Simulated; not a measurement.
# Sb3Mg, PBE: a self-consistent calculation at fixed positions

Program: an electronic-structure code (development build), plane waves with its own PAW datasets. The system is an isolated atom, molecule or cluster in a periodic box.

## Input

Lengths are in Å, energies in eV and positions fractional. Keys for the starting density, mixing and convergence are left out.

```yaml
crystal:
  lattice:
    - [12.824297, 0.0, 0.0]
    - [0.0, 12.476951, 0.0]
    - [0.0, 0.0, 10.631822]
  atoms:
    - { symbol: Sb, position: [0.334923734, 0.537713588, 0.43121086] }
    - { symbol: Mg, position: [0.521890663, 0.54583165, 0.547881932] }
    - { symbol: Sb, position: [0.665076266, 0.655752334, 0.403991088] }
    - { symbol: Sb, position: [0.588620833, 0.344247666, 0.596008912] }
kpoints:
  mp_grid: { grid: [1, 1, 1], shift: [0.0, 0.0, 0.0] }
magnetization:
  spin_polarized: true
scf:
  occupations: { method: gaussian, width: 0.0627 }
hamiltonian:
  pseudopotentials: { kind: paw }
  xc: pbe
basis:
  ecutwfc: 420
```

## Result

- Free energy: -21370.5795 eV per cell, -5342.6449 eV per atom (its zero depends on the PAW datasets)
- Energy extrapolated to zero smearing: -21370.5795 eV per cell
- Valence electrons: 55
- k-points at the start of the run: 1
- Spin: collinear
- Total spin moment of the cell: about 3.0 μB

Electrons near each atom are the smooth valence density's integral over a sphere (radii in Å: Sb 1.40, Mg 1.40). The spheres may overlap, only waves up to 11 Å⁻¹ are summed, and the values aren't ionic charges. The spin moments are the program's own, from other spheres that don't overlap.

| Atom | Electrons | Spin moment, μB |
|---|---|---|
| Sb 1 | 12.91 | -0.46 |
| Mg 2 | 8.98 | 0.04 |
| Sb 3 | 12.90 | 0.80 |
| Sb 4 | 12.91 | 0.74 |

Long-wave Fourier components of the smooth valence density, as its integral over the cell times exp(-iG·r), in electrons:

| h k l | d, Å | Re | Im |
|---|---|---|---|
| 1 0 0 | 12.824 | -36.5 | 8.94 |
| 0 1 0 | 12.477 | -39.4 | 6.08 |
| 0 0 1 | 10.632 | -45.5 | -3.23 |
| 1 1 0 | 8.943 | 24.9 | -0.68 |
| 1 -1 0 | 8.943 | 27.7 | -0.02 |
| 1 0 1 | 8.185 | 27.8 | -8.57 |
| 1 0 -1 | 8.185 | 33.3 | -3.82 |
| 0 1 1 | 8.092 | 46.8 | -2.41 |
| 0 1 -1 | 8.092 | 19.7 | -8.44 |
| 1 1 1 | 6.844 | -26.3 | 8.96 |
| 1 1 -1 | 6.844 | -16.7 | -8.30 |
| 1 -1 1 | 6.844 | -11.3 | -7.51 |
| 1 -1 -1 | 6.844 | -35.5 | 5.03 |
| 2 0 0 | 6.412 | 1.76 | -14.1 |

This state isn't known to be the ground state.
